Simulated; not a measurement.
# S8Sc4Mn2, PBEsol: a self-consistent calculation at fixed positions

Program: an electronic-structure code (development build), plane waves with its own PAW datasets. The cell is a slab in vacuum. It was generated, and needn't be a real material.

## Input

Lengths are in Å, energies in eV and positions fractional. Keys for the starting density, mixing and convergence are left out.

```yaml
crystal:
  lattice:
    - [7.5618, 0.0, 0.0]
    - [3.71286, 6.728086, 0.0]
    - [0.0, 0.0, 22.16631026]
  atoms:
    - { symbol: S, position: [0.357273, 0.378941, 0.45451733] }
    - { symbol: S, position: [0.554659, 0.015653, 0.58853043] }
    - { symbol: S, position: [0.519934, 0.519122, 0.58779865] }
    - { symbol: S, position: [0.051577, 0.521102, 0.5932438] }
    - { symbol: S, position: [0.824322, 0.352341, 0.4555384] }
    - { symbol: S, position: [0.004715, 0.016804, 0.5907168] }
    - { symbol: S, position: [0.348038, 0.821155, 0.45522384] }
    - { symbol: S, position: [0.85448, 0.853804, 0.47090165] }
    - { symbol: Sc, position: [0.693733, 0.668986, 0.53271894] }
    - { symbol: Sc, position: [0.196946, 0.673727, 0.52245286] }
    - { symbol: Sc, position: [0.525879, 0.52024, 0.38346481] }
    - { symbol: Sc, position: [0.674662, 0.197837, 0.53002081] }
    - { symbol: Mn, position: [0.196849, 0.189563, 0.41976196] }
    - { symbol: Mn, position: [0.172048, 0.20394, 0.61653519] }
kpoints:
  mp_grid: { grid: [3, 3, 1], shift: [0.5, 0.5, 0.0] }
magnetization:
  spin_polarized: false
scf:
  occupations: { method: fermi_dirac }
  lower_state_search: "off"
hamiltonian:
  pseudopotentials: { kind: paw }
  xc: pbesol
efield:
  axis: 3
  dipole_correction: true
basis:
  ecutwfc: 420
```

## Result

- Free energy: -23269.6434 eV per cell, -1662.1174 eV per atom (its zero depends on the PAW datasets)
- Energy extrapolated to zero smearing: -23269.1343 eV per cell
- Valence electrons: 122
- k-points at the start of the run: 5
- Spin: not polarised

Electrons near each atom are the smooth valence density's integral over a sphere (radii in Å: S 1.32, Sc 1.40, Mn 1.40). The spheres may overlap, only waves up to 11 Å⁻¹ are summed, and the values aren't ionic charges.

| Atom | Electrons |
|---|---|
| S 1 | 5.36 |
| S 2 | 5.24 |
| S 3 | 5.35 |
| S 4 | 5.32 |
| S 5 | 5.29 |
| S 6 | 5.20 |
| S 7 | 5.29 |
| S 8 | 5.27 |
| Sc 9 | 9.44 |
| Sc 10 | 9.67 |
| Sc 11 | 9.44 |
| Sc 12 | 9.65 |
| Mn 13 | 13.92 |
| Mn 14 | 14.11 |

Long-wave Fourier components of the smooth valence density, as its integral over the cell times exp(-iG·r), in electrons:

| h k l | d, Å | Re | Im |
|---|---|---|---|
| 0 0 1 | 22.166 | -107 | 8.11 |
| 0 0 2 | 11.083 | 69.1 | -12.1 |
| 0 0 3 | 7.389 | -24.6 | 10.3 |
| 0 1 0 | 6.728 | -7.55 | -15.5 |
| 1 0 0 | 6.621 | -3.37 | -13.9 |
| 1 1 0 | 6.564 | -0.34 | -11.0 |
| 0 1 1 | 6.438 | 8.43 | 16.8 |
| 0 1 -1 | 6.438 | 4.64 | 5.11 |
| 1 0 1 | 6.344 | 3.18 | 17.5 |
| 1 0 -1 | 6.344 | 3.09 | 2.19 |
| 1 1 1 | 6.293 | -2.79 | 0.35 |
| 1 1 -1 | 6.293 | 1.15 | 14.1 |
| 0 1 2 | 5.751 | -4.88 | -7.26 |
| 0 1 -2 | 5.751 | -3.39 | 8.16 |

This state isn't known to be the ground state.
